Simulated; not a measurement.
# Cu5Ba2LaS6, r2SCAN: a self-consistent calculation at fixed positions

Program: an electronic-structure code (development build), plane waves with its own PAW datasets. The cell is a known structure type with other elements put in, then strained and with its atoms displaced. It was generated, and needn't be a real material.

## Input

Lengths are in Å, energies in eV and positions fractional. Keys for the starting density, mixing and convergence are left out.

```yaml
crystal:
  lattice:
    - [-0.00425, 4.090461, 0.016854]
    - [6.750951, -2.05222, -0.053417]
    - [0.984707, -0.045475, -10.802607]
  atoms:
    - { symbol: Cu, position: [0.042949, 0.054763, 0.753011] }
    - { symbol: Cu, position: [0.959766, 0.96909, 0.247275] }
    - { symbol: Cu, position: [0.002595, 0.990376, 0.003903] }
    - { symbol: Ba, position: [0.248902, 0.49726, 0.293657] }
    - { symbol: Ba, position: [0.734391, 0.491618, 0.709222] }
    - { symbol: La, position: [0.497619, 0.004656, 0.497481] }
    - { symbol: S, position: [0.100426, 0.300922, 0.903841] }
    - { symbol: S, position: [0.863009, 0.687256, 0.098607] }
    - { symbol: S, position: [0.146839, 0.272064, 0.549409] }
    - { symbol: S, position: [0.871959, 0.740254, 0.439429] }
    - { symbol: Cu, position: [0.351568, 0.70754, 0.956416] }
    - { symbol: Cu, position: [0.642924, 0.284801, 0.051463] }
    - { symbol: S, position: [0.389347, 0.841058, 0.739847] }
    - { symbol: S, position: [0.590812, 0.181934, 0.249421] }
kpoints:
  mp_grid: { grid: [5, 3, 2], shift: [0.0, 0.5, 0.5] }
magnetization:
  spin_polarized: false
scf:
  occupations: { method: fermi_dirac }
  lower_state_search: "off"
hamiltonian:
  pseudopotentials: { kind: paw }
  xc: r2scan
basis:
  ecutwfc: 500
```

## Result

- Free energy: -56801.5746 eV per cell, -4057.2553 eV per atom (its zero depends on the PAW datasets)
- Energy extrapolated to zero smearing: -56801.5740 eV per cell
- Valence electrons: 162
- k-points at the start of the run: 15
- Spin: not polarised

Electrons near each atom are the smooth valence density's integral over a sphere (radii in Å: Cu 1.40, Ba 1.40, La 1.40, S 1.32). The spheres may overlap, only waves up to 11 Å⁻¹ are summed, and the values aren't ionic charges.

| Atom | Electrons |
|---|---|
| Cu 1 | 18.43 |
| Cu 2 | 18.39 |
| Cu 3 | 18.58 |
| Ba 4 | 7.43 |
| Ba 5 | 7.39 |
| La 6 | 8.25 |
| S 7 | 5.40 |
| S 8 | 5.41 |
| S 9 | 5.47 |
| S 10 | 5.46 |
| Cu 11 | 18.23 |
| Cu 12 | 18.41 |
| S 13 | 5.42 |
| S 14 | 5.52 |

Long-wave Fourier components of the smooth valence density, as its integral over the cell times exp(-iG·r), in electrons:

| h k l | d, Å | Re | Im |
|---|---|---|---|
| 0 0 1 | 10.796 | 38.2 | -1.92 |
| 0 1 0 | 6.717 | 37.1 | -2.93 |
| 0 1 1 | 5.970 | 3.28 | 0.53 |
| 0 1 -1 | 5.469 | 4.34 | 1.62 |
| 0 0 2 | 5.398 | 8.32 | -1.91 |
| 0 1 2 | 4.423 | -26.5 | 3.41 |
| 0 1 -2 | 4.021 | 3.42 | 4.76 |
| 1 -1 0 | 3.914 | 23.9 | 0.00 |
| 1 0 0 | 3.912 | 25.7 | -1.06 |
| 1 -1 -1 | 3.724 | 7.45 | -0.04 |
| 1 0 1 | 3.702 | 18.7 | 0.39 |
| 1 0 -1 | 3.654 | -11.9 | 0.33 |
| 1 -1 1 | 3.638 | -6.54 | -1.02 |
| 0 0 3 | 3.599 | 29.9 | -3.29 |

This state isn't known to be the ground state.
